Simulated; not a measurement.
# Co4Rh4As4, r2SCAN with spin-orbit coupling: a self-consistent calculation at fixed positions

Program: an electronic-structure code (development build), plane waves with its own PAW datasets. The cell matches entry 1008977 of the Crystallography Open Database, at 1.009 times its volume per atom.

## Input

Lengths are in Å, energies in eV and positions fractional. Keys for the starting density, mixing and convergence are left out.

```yaml
crystal:
  lattice:
    - [5.934943, 0.0, 0.0]
    - [0.0, 3.756725, 0.0]
    - [0.0, 0.0, 7.049124]
  atoms:
    - { symbol: Co, position: [0.86, 0.25, 0.06] }
    - { symbol: Co, position: [0.64, 0.75, 0.56] }
    - { symbol: Co, position: [0.36, 0.25, 0.44] }
    - { symbol: Co, position: [0.14, 0.75, 0.94] }
    - { symbol: Rh, position: [0.97, 0.25, 0.677] }
    - { symbol: Rh, position: [0.53, 0.75, 0.177] }
    - { symbol: Rh, position: [0.47, 0.25, 0.823] }
    - { symbol: Rh, position: [0.03, 0.75, 0.323] }
    - { symbol: As, position: [0.247, 0.25, 0.121] }
    - { symbol: As, position: [0.253, 0.75, 0.621] }
    - { symbol: As, position: [0.747, 0.25, 0.379] }
    - { symbol: As, position: [0.753, 0.75, 0.879] }
kpoints:
  mp_grid: { grid: [3, 5, 3], shift: [0.0, 0.5, 0.5] }
magnetization:
  noncollinear: true
  spin_orbit: true
scf:
  occupations: { method: fermi_dirac, width: 0.139 }
hamiltonian:
  pseudopotentials: { kind: paw_fr }
  xc: r2scan
basis:
  ecutwfc: 500
```

## Result

- Free energy: -65603.4812 eV per cell, -5466.9568 eV per atom (its zero depends on the PAW datasets)
- Energy extrapolated to zero smearing: -65603.1609 eV per cell
- Valence electrons: 196
- k-points at the start of the run: 12
- Spin: spinor wavefunctions, with every site's spin moment under 0.01 μB

Electrons near each atom are the smooth valence density's integral over a sphere (radii in Å: Co 1.39, Rh 1.40, As 1.40). The spheres may overlap, only waves up to 11 Å⁻¹ are summed, and the values aren't ionic charges.

| Atom | Electrons |
|---|---|
| Co 1 | 17.13 |
| Co 2 | 17.13 |
| Co 3 | 17.13 |
| Co 4 | 17.13 |
| Rh 5 | 16.34 |
| Rh 6 | 16.34 |
| Rh 7 | 16.34 |
| Rh 8 | 16.34 |
| As 9 | 14.63 |
| As 10 | 14.63 |
| As 11 | 14.63 |
| As 12 | 14.63 |

Long-wave Fourier components of the smooth valence density, as its integral over the cell times exp(-iG·r), in electrons:

| h k l | d, Å | Re | Im |
|---|---|---|---|
| 1 0 1 | 4.540 | 11.8 | 0.00 |
| 1 0 -1 | 4.540 | 11.8 | 0.00 |
| 0 0 2 | 3.525 | 12.6 | 0.00 |
| 0 1 1 | 3.315 | -7.35 | 0.00 |
| 0 1 -1 | 3.315 | 7.35 | 0.00 |
| 1 0 2 | 3.030 | -7.00 | 0.00 |
| 1 0 -2 | 3.030 | 7.00 | 0.00 |
| 2 0 0 | 2.967 | -9.52 | 0.00 |
| 1 1 1 | 2.894 | 3.72 | 0.00 |
| 1 1 -1 | 2.894 | 3.72 | 0.00 |
| 1 -1 1 | 2.894 | -3.72 | 0.00 |
| 1 -1 -1 | 2.894 | -3.72 | 0.00 |
| 2 0 1 | 2.735 | 3.39 | 0.00 |
| 2 0 -1 | 2.735 | -3.39 | 0.00 |

A later search on this cell and these settings reached a state 15 meV per atom lower, so the state above isn't the ground state.
